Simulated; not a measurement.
# S8Sm4Cu4, PBE: a self-consistent calculation at fixed positions

Program: an electronic-structure code (development build), plane waves with its own PAW datasets. The cell is strained, with displaced atoms. It was generated, and needn't be a real material.

## Input

Lengths are in Å, energies in eV and positions fractional. Keys for the starting density, mixing and convergence are left out.

```yaml
crystal:
  lattice:
    - [6.743469, -0.200898, 0.1846]
    - [-0.220664, 7.136405, -0.108998]
    - [-0.834933, -0.072282, 6.519926]
  atoms:
    - { symbol: S, position: [0.557581, 0.273452, 0.003303] }
    - { symbol: S, position: [0.410308, 0.763194, 0.505678] }
    - { symbol: S, position: [0.404123, 0.737325, 0.013173] }
    - { symbol: S, position: [0.581523, 0.230688, 0.494753] }
    - { symbol: Sm, position: [0.352606, 0.026741, 0.186823] }
    - { symbol: Sm, position: [0.679437, 0.537304, 0.295733] }
    - { symbol: Sm, position: [0.710818, 0.959607, 0.775203] }
    - { symbol: Sm, position: [0.267458, 0.461525, 0.709444] }
    - { symbol: S, position: [0.089796, 0.380778, 0.282288] }
    - { symbol: S, position: [0.880807, 0.904551, 0.231627] }
    - { symbol: S, position: [0.906675, 0.599306, 0.73845] }
    - { symbol: S, position: [0.065599, 0.087258, 0.791288] }
    - { symbol: Cu, position: [0.072541, 0.658697, 0.013247] }
    - { symbol: Cu, position: [0.890212, 0.157522, 0.448901] }
    - { symbol: Cu, position: [0.949395, 0.330171, 0.941308] }
    - { symbol: Cu, position: [0.069777, 0.866767, 0.553778] }
kpoints:
  mp_grid: { grid: [3, 3, 3], shift: [0.0, 0.5, 0.5] }
magnetization:
  spin_polarized: false
scf:
  occupations: { method: fermi_dirac }
  lower_state_search: "off"
hamiltonian:
  pseudopotentials: { kind: paw }
  xc: pbe
basis:
  ecutwfc: 420
```

## Result

- Free energy: -66696.1853 eV per cell, -4168.5116 eV per atom (its zero depends on the PAW datasets)
- Energy extrapolated to zero smearing: -66694.6025 eV per cell
- Valence electrons: 188
- k-points at the start of the run: 14
- Spin: not polarised

Electrons near each atom are the smooth valence density's integral over a sphere (radii in Å: S 1.32, Sm 1.40, Cu 1.40). The spheres may overlap, only waves up to 11 Å⁻¹ are summed, and the values aren't ionic charges.

| Atom | Electrons |
|---|---|
| S 1 | 5.41 |
| S 2 | 5.39 |
| S 3 | 5.55 |
| S 4 | 5.49 |
| Sm 5 | 13.83 |
| Sm 6 | 13.67 |
| Sm 7 | 13.76 |
| Sm 8 | 13.70 |
| S 9 | 5.33 |
| S 10 | 5.35 |
| S 11 | 5.61 |
| S 12 | 5.62 |
| Cu 13 | 18.89 |
| Cu 14 | 18.84 |
| Cu 15 | 18.77 |
| Cu 16 | 18.67 |

Long-wave Fourier components of the smooth valence density, as the integral over the cell of the density times exp(-iG·r), in electrons:

| h k l | d, Å | Re | Im |
|---|---|---|---|
| 0 1 0 | 7.124 | 4.22 | -1.49 |
| 1 0 0 | 6.702 | 43.1 | 2.81 |
| 0 0 1 | 6.538 | 1.25 | 5.63 |
| 1 -1 0 | 5.044 | -20.2 | 7.76 |
| 1 0 -1 | 4.936 | -2.79 | -22.8 |
| 0 1 -1 | 4.887 | -20.8 | 2.86 |
| 0 1 1 | 4.750 | -25.4 | 0.40 |
| 1 1 0 | 4.734 | 16.5 | 4.88 |
| 1 0 1 | 4.460 | 6.67 | 5.41 |
| 1 -1 -1 | 4.106 | -3.66 | -2.12 |
| 1 1 -1 | 4.010 | -7.23 | 0.00 |
| 1 -1 1 | 3.890 | -53.0 | -1.16 |
| 1 1 1 | 3.680 | -60.0 | -2.52 |
| 0 2 0 | 3.562 | 4.33 | 2.40 |

This state isn't known to be the ground state. Spin polarisation was switched off, and a magnetic state may lie much lower.
